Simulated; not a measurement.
# Ga14Cs2, PBE: a self-consistent calculation at fixed positions

Program: an electronic-structure code (development build), plane waves with its own PAW datasets. The cell is strained, with displaced atoms. It was generated, and needn't be a real material.

## Input

Lengths are in Å, energies in eV and positions fractional. Keys for the starting density, mixing and convergence are left out.

```yaml
crystal:
  lattice:
    - [6.651138, 0.025745, 0.008257]
    - [-3.303274, 5.75448, -0.028523]
    - [-3.306062, 1.868382, 9.786388]
  atoms:
    - { symbol: Ga, position: [0.458268, 0.498258, 0.404056] }
    - { symbol: Ga, position: [0.543783, 0.460739, 0.624501] }
    - { symbol: Ga, position: [0.214018, 0.795941, 0.229137] }
    - { symbol: Ga, position: [0.227882, 0.248877, 0.252883] }
    - { symbol: Ga, position: [0.831469, 0.777245, 0.216659] }
    - { symbol: Ga, position: [0.778753, 0.205957, 0.786493] }
    - { symbol: Ga, position: [0.253676, 0.225952, 0.765257] }
    - { symbol: Ga, position: [0.781918, 0.775209, 0.762054] }
    - { symbol: Ga, position: [0.799758, 0.194662, 0.0399] }
    - { symbol: Ga, position: [0.804158, 0.533983, 0.052365] }
    - { symbol: Ga, position: [0.421039, 0.193748, 0.051324] }
    - { symbol: Ga, position: [0.175434, 0.831771, 0.930443] }
    - { symbol: Ga, position: [0.546742, 0.80844, 0.944278] }
    - { symbol: Ga, position: [0.203715, 0.440421, 0.951382] }
    - { symbol: Cs, position: [0.780868, 0.194639, 0.405587] }
    - { symbol: Cs, position: [0.205322, 0.823439, 0.553909] }
kpoints:
  mp_grid: { grid: [3, 3, 2], shift: [0.0, 0.0, 0.0] }
magnetization:
  spin_polarized: false
scf:
  occupations: { method: fermi_dirac }
  lower_state_search: "off"
hamiltonian:
  pseudopotentials: { kind: paw }
  xc: pbe
basis:
  ecutwfc: 420
```

## Result

- Free energy: -64302.7565 eV per cell, -4018.9223 eV per atom (its zero depends on the PAW datasets)
- Energy extrapolated to zero smearing: -64302.6975 eV per cell
- Valence electrons: 200
- k-points at the start of the run: 10
- Spin: not polarised

Electrons near each atom are the smooth valence density's integral over a sphere (radii in Å: Ga 1.40, Cs 1.40). The spheres may overlap, only waves up to 11 Å⁻¹ are summed, and the values aren't ionic charges.

| Atom | Electrons |
|---|---|
| Ga 1 | 12.22 |
| Ga 2 | 12.30 |
| Ga 3 | 11.92 |
| Ga 4 | 11.92 |
| Ga 5 | 11.94 |
| Ga 6 | 11.93 |
| Ga 7 | 11.94 |
| Ga 8 | 11.92 |
| Ga 9 | 12.26 |
| Ga 10 | 12.22 |
| Ga 11 | 12.20 |
| Ga 12 | 12.19 |
| Ga 13 | 12.15 |
| Ga 14 | 12.14 |
| Cs 15 | 6.71 |
| Cs 16 | 6.68 |

Long-wave Fourier components of the smooth valence density, as its integral over the cell times exp(-iG·r), in electrons:

| h k l | d, Å | Re | Im |
|---|---|---|---|
| 0 0 1 | 9.798 | 46.3 | 2.10 |
| 1 0 0 | 5.670 | -10.7 | -2.81 |
| 0 1 0 | 5.668 | -10.0 | -6.04 |
| 1 -1 -1 | 5.629 | -11.0 | -1.60 |
| 1 0 -1 | 5.384 | 22.4 | 9.56 |
| 1 -1 0 | 5.360 | 20.7 | -11.5 |
| 0 1 1 | 5.353 | 16.7 | 1.41 |
| 0 0 2 | 4.899 | -1.27 | 5.91 |
| 0 1 -1 | 4.556 | 4.18 | -1.91 |
| 1 0 1 | 4.539 | 0.26 | -3.59 |
| 1 -1 -2 | 4.511 | -2.03 | 8.14 |
| 1 0 -2 | 4.126 | -32.5 | 0.73 |
| 1 -1 1 | 4.121 | -30.7 | 2.31 |
| 0 1 2 | 4.100 | -19.8 | 1.36 |

This state isn't known to be the ground state.
